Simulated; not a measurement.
# Tl3Pt3, a composed functional: a self-consistent calculation at fixed positions

Program: an electronic-structure code (development build), plane waves with its own PAW datasets. The cell is a crystal's, with a point defect. It was generated, and needn't be a real material.

## Input

Lengths are in Å, energies in eV and positions fractional. Keys for the starting density, mixing and convergence are left out.

```yaml
crystal:
  lattice:
    - [2.772251, 4.68501, 0.032876]
    - [-2.675771, 4.629308, 0.069894]
    - [-0.030638, 0.049108, 4.438128]
  atoms:
    - { symbol: Tl, position: [0.502151, 0.496166, 0.999567] }
    - { symbol: Tl, position: [0.470908, 0.984201, 0.020968] }
    - { symbol: Pt, position: [0.991442, 0.469689, 0.018772] }
    - { symbol: Pt, position: [0.010375, 0.96766, 0.98337] }
    - { symbol: Pt, position: [0.354119, 0.305089, 0.479216] }
    - { symbol: Tl, position: [0.617698, 0.719809, 0.508817] }
kpoints:
  mp_grid: { grid: [4, 4, 4], shift: [0.0, 0.0, 0.0] }
magnetization:
  spin_polarized: false
scf:
  occupations: { method: fermi_dirac }
  lower_state_search: "off"
hamiltonian:
  pseudopotentials: { kind: paw }
  xc: { exchange: { rpbe: 0.67, slater: 0.33 }, correlation: vwn5 }
basis:
  ecutwfc: 420
```

## Result

- Free energy: -71762.7123 eV per cell, -11960.4520 eV per atom (its zero depends on the PAW datasets)
- Energy extrapolated to zero smearing: -71762.6685 eV per cell
- Valence electrons: 93
- k-points at the start of the run: 36
- Spin: not polarised

Electrons near each atom are the smooth valence density's integral over a sphere (radii in Å: Tl 1.40, Pt 1.40). The spheres may overlap, only waves up to 11 Å⁻¹ are summed, and the values aren't ionic charges.

| Atom | Electrons |
|---|---|
| Tl 1 | 11.90 |
| Tl 2 | 12.07 |
| Pt 3 | 17.27 |
| Pt 4 | 17.14 |
| Pt 5 | 17.18 |
| Tl 6 | 11.72 |

Long-wave Fourier components of the smooth valence density, as its integral over the cell times exp(-iG·r), in electrons:

| h k l | d, Å | Re | Im |
|---|---|---|---|
| 1 0 0 | 4.745 | -6.29 | -6.79 |
| 0 1 0 | 4.659 | -6.73 | -3.19 |
| 1 1 0 | 4.656 | -12.1 | -0.19 |
| 0 0 1 | 4.437 | 23.4 | -2.75 |
| 0 1 1 | 3.251 | 2.94 | 6.35 |
| 1 1 1 | 3.248 | 11.7 | -2.52 |
| 1 0 -1 | 3.242 | 22.4 | 1.36 |
| 1 0 1 | 3.239 | 19.4 | 4.19 |
| 1 1 -1 | 3.177 | 9.69 | -10.6 |
| 0 1 -1 | 3.177 | 7.32 | 2.37 |
| 1 -1 0 | 2.723 | 14.1 | -1.41 |
| 2 1 0 | 2.721 | 15.6 | 1.42 |
| 1 2 0 | 2.673 | 21.4 | 4.93 |
| 2 0 0 | 2.372 | 24.9 | 4.42 |

This state isn't known to be the ground state.
